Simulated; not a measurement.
# Cd2Te4, a composed functional: a self-consistent calculation at fixed positions

Program: an electronic-structure code (development build), plane waves with its own PAW datasets. The cell is a known structure type with other elements put in, at an estimated volume. It was generated, and needn't be a real material.

## Input

Lengths are in Å, energies in eV and positions fractional. Keys for the starting density, mixing and convergence are left out.

```yaml
crystal:
  lattice:
    - [3.814692, 0.0, 0.0]
    - [-1.907346, 3.303622, 0.0]
    - [0.0, 0.0, 13.924661]
  atoms:
    - { symbol: Cd, position: [0.0, 0.0, 0.25] }
    - { symbol: Cd, position: [0.0, 0.0, 0.75] }
    - { symbol: Te, position: [0.33333, 0.66667, 0.1212] }
    - { symbol: Te, position: [0.66666, 0.33333, 0.6212] }
    - { symbol: Te, position: [0.33333, 0.66667, 0.3788] }
    - { symbol: Te, position: [0.66667, 0.33334, 0.8788] }
kpoints:
  mp_grid: { grid: [5, 5, 2], shift: [0.0, 0.0, 0.0] }
magnetization:
  spin_polarized: false
scf:
  occupations: { method: fermi_dirac }
  lower_state_search: "off"
hamiltonian:
  pseudopotentials: { kind: paw }
  xc: { exchange: r2scan, correlation: pbe }
basis:
  ecutwfc: 500
```

## Result

- Free energy: -44512.4245 eV per cell, -7418.7374 eV per atom (its zero depends on the PAW datasets)
- Energy extrapolated to zero smearing: -44512.3421 eV per cell
- Valence electrons: 104
- k-points at the start of the run: 10
- Spin: not polarised

Electrons near each atom are the smooth valence density's integral over a sphere (radii in Å: Cd 1.40, Te 1.40). The spheres may overlap, only waves up to 11 Å⁻¹ are summed, and the values aren't ionic charges.

| Atom | Electrons |
|---|---|
| Cd 1 | 18.84 |
| Cd 2 | 18.84 |
| Te 3 | 14.05 |
| Te 4 | 14.05 |
| Te 5 | 14.05 |
| Te 6 | 14.05 |

Long-wave Fourier components of the smooth valence density, as its integral over the cell times exp(-iG·r), in electrons:

| h k l | d, Å | Re | Im |
|---|---|---|---|
| 0 0 2 | 6.962 | -33.9 | 0.00 |
| 0 0 4 | 3.481 | -12.6 | 0.00 |
| 0 1 0 | 3.304 | 8.29 | 0.00 |
| 1 0 0 | 3.304 | 8.29 | 0.00 |
| 1 -1 0 | 3.304 | 8.29 | 0.00 |
| 0 1 1 | 3.214 | 23.7 | 0.00 |
| 0 1 -1 | 3.214 | -23.7 | 0.00 |
| 1 0 1 | 3.214 | -23.7 | 0.00 |
| 1 0 -1 | 3.214 | 23.7 | 0.00 |
| 1 -1 1 | 3.214 | 23.7 | 0.00 |
| 1 -1 -1 | 3.214 | -23.7 | 0.00 |
| 0 1 2 | 2.985 | -27.7 | 0.00 |
| 0 1 -2 | 2.985 | -27.7 | 0.00 |
| 1 0 2 | 2.985 | -27.7 | 0.00 |

This state isn't known to be the ground state.
